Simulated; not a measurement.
# La2Zn8, r2SCAN: a self-consistent calculation at fixed positions

Program: an electronic-structure code (development build), plane waves with its own PAW datasets. The cell is strained, with displaced atoms. It was generated, and needn't be a real material.

## Input

Lengths are in Å, energies in eV and positions fractional. Keys for the starting density, mixing and convergence are left out.

```yaml
crystal:
  lattice:
    - [3.274385, 5.046171, 0.041118]
    - [3.35992, -5.098759, -0.089468]
    - [0.046688, -0.077525, -6.079668]
  atoms:
    - { symbol: La, position: [0.725638, 0.278234, 0.730025] }
    - { symbol: La, position: [0.256735, 0.728162, 0.261929] }
    - { symbol: Zn, position: [0.155858, 0.847203, 0.739968] }
    - { symbol: Zn, position: [0.843768, 0.14995, 0.23881] }
    - { symbol: Zn, position: [0.398942, 0.614821, 0.753455] }
    - { symbol: Zn, position: [0.609734, 0.386069, 0.247718] }
    - { symbol: Zn, position: [0.219558, 0.209038, 0.003868] }
    - { symbol: Zn, position: [0.786668, 0.786533, 0.50003] }
    - { symbol: Zn, position: [0.780602, 0.799697, 0.983214] }
    - { symbol: Zn, position: [0.205575, 0.204346, 0.491891] }
kpoints:
  mp_grid: { grid: [3, 3, 3], shift: [0.5, 0.5, 0.5] }
magnetization:
  spin_polarized: false
scf:
  occupations: { method: fermi_dirac, width: 0.0246 }
  lower_state_search: "off"
hamiltonian:
  pseudopotentials: { kind: paw }
  xc: r2scan
basis:
  ecutwfc: 500
```

## Result

- Free energy: -39138.2757 eV per cell, -3913.8276 eV per atom (its zero depends on the PAW datasets)
- Energy extrapolated to zero smearing: -39138.2725 eV per cell
- Valence electrons: 118
- k-points at the start of the run: 14
- Spin: not polarised

Electrons near each atom are the smooth valence density's integral over a sphere (radii in Å: La 1.40, Zn 1.40). The spheres may overlap, only waves up to 11 Å⁻¹ are summed, and the values aren't ionic charges.

| Atom | Electrons |
|---|---|
| La 1 | 8.11 |
| La 2 | 8.10 |
| Zn 3 | 11.48 |
| Zn 4 | 11.48 |
| Zn 5 | 11.31 |
| Zn 6 | 11.30 |
| Zn 7 | 11.25 |
| Zn 8 | 11.31 |
| Zn 9 | 11.26 |
| Zn 10 | 11.29 |

Long-wave Fourier components of the smooth valence density, as its integral over the cell times exp(-iG·r), in electrons:

| h k l | d, Å | Re | Im |
|---|---|---|---|
| 0 0 1 | 6.078 | -1.24 | 0.29 |
| 0 1 0 | 5.593 | 5.33 | 0.19 |
| 1 0 0 | 5.511 | 2.98 | 0.52 |
| 1 -1 0 | 5.071 | 24.0 | -0.65 |
| 0 1 1 | 4.170 | -18.1 | -1.31 |
| 1 0 -1 | 4.086 | -15.9 | 1.52 |
| 1 0 1 | 4.079 | 13.4 | -0.39 |
| 0 1 -1 | 4.062 | 19.1 | -0.85 |
| 1 -1 -1 | 3.943 | -0.87 | 1.18 |
| 1 -1 1 | 3.846 | 2.83 | 2.86 |
| 1 1 0 | 3.317 | 13.4 | -0.41 |
| 0 0 2 | 3.039 | -7.75 | -0.29 |
| 1 -2 0 | 3.032 | 5.92 | 0.59 |
| 2 -1 0 | 2.993 | -0.29 | 0.19 |

This state isn't known to be the ground state.
